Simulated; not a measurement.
# Zn2As8Ca2, PBE: a self-consistent calculation at fixed positions

Program: an electronic-structure code (development build), plane waves with its own PAW datasets. The cell is a known structure type with other elements put in, then strained and with its atoms displaced. It was generated, and needn't be a real material.

## Input

Lengths are in Å, energies in eV and positions fractional. Keys for the starting density, mixing and convergence are left out.

```yaml
crystal:
  lattice:
    - [0.011484, 6.034785, -0.007658]
    - [5.936206, 0.011484, -0.003172]
    - [2.977126, 3.031056, -6.203304]
  atoms:
    - { symbol: Zn, position: [0.97981, 0.019723, 0.008282] }
    - { symbol: Zn, position: [0.756868, 0.268202, 0.462213] }
    - { symbol: As, position: [0.23043, 0.326793, 0.856779] }
    - { symbol: As, position: [0.083838, 0.192199, 0.323327] }
    - { symbol: As, position: [0.950162, 0.79844, 0.836444] }
    - { symbol: As, position: [0.565195, 0.496722, 0.332311] }
    - { symbol: As, position: [0.48796, 0.889447, 0.690486] }
    - { symbol: As, position: [0.631492, 0.101369, 0.191559] }
    - { symbol: As, position: [0.847477, 0.422508, 0.65964] }
    - { symbol: As, position: [0.135478, 0.742488, 0.191393] }
    - { symbol: Ca, position: [0.467699, 0.494521, 0.00326] }
    - { symbol: Ca, position: [0.248306, 0.739144, 0.486395] }
kpoints:
  mp_grid: { grid: [4, 4, 3], shift: [0.5, 0.5, 0.5] }
magnetization:
  spin_polarized: false
scf:
  occupations: { method: methfessel_paxton, width: 0.1289 }
  lower_state_search: "off"
hamiltonian:
  pseudopotentials: { kind: paw }
  xc: pbe
basis:
  ecutwfc: 420
```

## Result

- Free energy: -49110.6473 eV per cell, -4092.5539 eV per atom (its zero depends on the PAW datasets)
- Energy extrapolated to zero smearing: -49110.6482 eV per cell
- Valence electrons: 164
- k-points at the start of the run: 24
- Spin: not polarised

Electrons near each atom are the smooth valence density's integral over a sphere (radii in Å: Zn 1.40, As 1.40, Ca 1.40). The spheres may overlap, only waves up to 11 Å⁻¹ are summed, and the values aren't ionic charges.

| Atom | Electrons |
|---|---|
| Zn 1 | 12.67 |
| Zn 2 | 12.81 |
| As 3 | 14.38 |
| As 4 | 14.39 |
| As 5 | 14.01 |
| As 6 | 14.33 |
| As 7 | 13.99 |
| As 8 | 14.15 |
| As 9 | 14.04 |
| As 10 | 14.16 |
| Ca 11 | 9.09 |
| Ca 12 | 9.07 |

Long-wave Fourier components of the smooth valence density, as its integral over the cell times exp(-iG·r), in electrons:

| h k l | d, Å | Re | Im |
|---|---|---|---|
| 0 0 1 | 6.198 | 0.52 | -6.94 |
| 1 0 1 | 5.431 | 9.77 | -7.42 |
| 1 0 0 | 5.420 | 10.6 | 1.26 |
| 0 1 1 | 5.356 | 0.49 | 3.58 |
| 0 1 0 | 5.352 | -1.58 | -8.01 |
| 1 1 1 | 4.240 | 3.48 | -0.75 |
| 1 -1 0 | 4.224 | -4.94 | -0.72 |
| 1 1 2 | 3.504 | 25.9 | 3.23 |
| 1 1 0 | 3.495 | 26.1 | 0.47 |
| 1 -1 1 | 3.492 | 30.8 | 0.49 |
| 1 -1 -1 | 3.489 | 33.2 | 0.91 |
| 1 0 2 | 3.413 | 15.5 | 11.3 |
| 1 0 -1 | 3.405 | 10.5 | -16.9 |
| 0 1 2 | 3.393 | 10.4 | -17.6 |

This state isn't known to be the ground state.
